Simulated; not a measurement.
# Se8In2Sc3Na, r2SCAN: a self-consistent calculation at fixed positions

Program: an electronic-structure code (development build), plane waves with its own PAW datasets. The cell is a known structure type with other elements put in, at an estimated volume. It was generated, and needn't be a real material.

## Input

Lengths are in Å, energies in eV and positions fractional. Keys for the starting density, mixing and convergence are left out.

```yaml
crystal:
  lattice:
    - [8.202024, 0.0, 0.0]
    - [-4.101012, 7.103161, 0.0]
    - [0.0, 0.0, 6.610508]
  atoms:
    - { symbol: Se, position: [0.33333, 0.66667, 0.76685] }
    - { symbol: Se, position: [0.66667, 0.33333, 0.23315] }
    - { symbol: Se, position: [0.65026, 0.82513, 0.23565] }
    - { symbol: Se, position: [0.17487, 0.82513, 0.23565] }
    - { symbol: Se, position: [0.17487, 0.34974, 0.23565] }
    - { symbol: Se, position: [0.82513, 0.65026, 0.76435] }
    - { symbol: Se, position: [0.82513, 0.17487, 0.76435] }
    - { symbol: Se, position: [0.34974, 0.17487, 0.76435] }
    - { symbol: In, position: [0.33333, 0.66667, 0.39265] }
    - { symbol: In, position: [0.66667, 0.33333, 0.60735] }
    - { symbol: Sc, position: [0.5, 0.0, 0.0] }
    - { symbol: Sc, position: [0.0, 0.5, 0.0] }
    - { symbol: Sc, position: [0.5, 0.5, 0.0] }
    - { symbol: Na, position: [0.0, 0.0, 0.5] }
kpoints:
  mp_grid: { grid: [3, 3, 3], shift: [0.0, 0.0, 0.0] }
magnetization:
  spin_polarized: false
scf:
  occupations: { method: fermi_dirac }
  lower_state_search: "off"
hamiltonian:
  pseudopotentials: { kind: paw }
  xc: r2scan
basis:
  ecutwfc: 500
```

## Result

- Free energy: -62978.8798 eV per cell, -4498.4914 eV per atom (its zero depends on the PAW datasets)
- Energy extrapolated to zero smearing: -62978.8798 eV per cell
- Valence electrons: 196
- k-points at the start of the run: 7
- Spin: not polarised

Electrons near each atom are the smooth valence density's integral over a sphere (radii in Å: Se 1.40, In 1.40, Sc 1.40, Na 1.40). The spheres may overlap, only waves up to 11 Å⁻¹ are summed, and the values aren't ionic charges.

| Atom | Electrons |
|---|---|
| Se 1 | 15.18 |
| Se 2 | 15.18 |
| Se 3 | 15.14 |
| Se 4 | 15.14 |
| Se 5 | 15.14 |
| Se 6 | 15.14 |
| Se 7 | 15.14 |
| Se 8 | 15.14 |
| In 9 | 11.70 |
| In 10 | 11.70 |
| Sc 11 | 9.28 |
| Sc 12 | 9.28 |
| Sc 13 | 9.28 |
| Na 14 | 8.21 |

Long-wave Fourier components of the smooth valence density, as its integral over the cell times exp(-iG·r), in electrons:

| h k l | d, Å | Re | Im |
|---|---|---|---|
| 0 1 0 | 7.103 | -18.0 | 0.00 |
| 1 0 0 | 7.103 | -18.0 | 0.00 |
| 1 -1 0 | 7.103 | -18.0 | 0.00 |
| 0 0 1 | 6.611 | 13.4 | 0.00 |
| 0 1 1 | 4.839 | 5.09 | 0.00 |
| 0 1 -1 | 4.839 | -22.7 | 0.00 |
| 1 0 1 | 4.839 | -22.7 | 0.00 |
| 1 0 -1 | 4.839 | 5.09 | 0.00 |
| 1 -1 1 | 4.839 | 5.09 | 0.00 |
| 1 -1 -1 | 4.839 | -22.7 | 0.00 |
| 1 1 0 | 4.101 | 18.8 | 0.00 |
| 1 -2 0 | 4.101 | 18.8 | 0.00 |
| 2 -1 0 | 4.101 | 18.8 | 0.00 |
| 0 2 0 | 3.552 | -28.4 | 0.00 |

This state isn't known to be the ground state.
